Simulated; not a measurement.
# Cu2Te2, PBE: a self-consistent calculation at fixed positions

Program: an electronic-structure code (development build), plane waves with its own PAW datasets. The cell is a known structure type with other elements put in, at an estimated volume. It was generated, and needn't be a real material.

## Input

Lengths are in Å, energies in eV and positions fractional. Keys for the starting density, mixing and convergence are left out.

```yaml
crystal:
  lattice:
    - [5.64924688, 2.82462344, 2.82462344]
    - [2.82462344, 5.64924688, 2.82462344]
    - [2.82462344, 2.82462344, 5.64924688]
  atoms:
    - { symbol: Cu, position: [0.0, 0.0, 0.0], spin: 1.0 }
    - { symbol: Cu, position: [0.5, 0.5, 0.5], spin: 1.0 }
    - { symbol: Te, position: [0.25, 0.25, 0.25] }
    - { symbol: Te, position: [0.75, 0.75, 0.75] }
kpoints:
  mp_grid: { grid: [5, 5, 5], shift: [0.0, 0.0, 0.0] }
magnetization:
  spin_polarized: true
scf:
  occupations: { method: gaussian, width: 0.0346 }
hamiltonian:
  pseudopotentials: { kind: paw }
  xc: pbe
basis:
  ecutwfc: 420
```

## Result

- Free energy: -27210.0566 eV per cell, -6802.5141 eV per atom (its zero depends on the PAW datasets)
- Energy extrapolated to zero smearing: -27210.0562 eV per cell
- Valence electrons: 70
- k-points at the start of the run: 19
- Spin: collinear, with every site's spin moment under 0.01 μB

Electrons near each atom are the smooth valence density's integral over a sphere (radii in Å: Cu 1.40, Te 1.40). The spheres may overlap, only waves up to 11 Å⁻¹ are summed, and the values aren't ionic charges.

| Atom | Electrons |
|---|---|
| Cu 1 | 18.20 |
| Cu 2 | 18.20 |
| Te 3 | 14.03 |
| Te 4 | 14.03 |

Long-wave Fourier components of the smooth valence density, as the integral over the cell of the density times exp(-iG·r), in electrons:

| h k l | d, Å | Re | Im |
|---|---|---|---|
| 0 1 1 | 3.262 | 10.1 | 0.00 |
| 1 0 1 | 3.262 | 10.1 | 0.00 |
| 1 1 0 | 3.262 | 10.1 | 0.00 |
| 2 2 2 | 3.262 | 10.1 | 0.00 |
| 1 1 2 | 2.825 | 45.9 | 0.00 |
| 1 2 1 | 2.825 | 45.9 | 0.00 |
| 2 1 1 | 2.825 | 45.9 | 0.00 |
| 0 1 -1 | 1.997 | 34.7 | 0.00 |
| 1 0 -1 | 1.997 | 34.7 | 0.00 |
| 1 -1 0 | 1.997 | 34.7 | 0.00 |
| 3 2 3 | 1.997 | 34.7 | 0.00 |
| 3 3 2 | 1.997 | 34.7 | 0.00 |
| 2 3 3 | 1.997 | 34.7 | 0.00 |
| 3 2 1 | 1.703 | 10.3 | 0.00 |

This state isn't known to be the ground state.
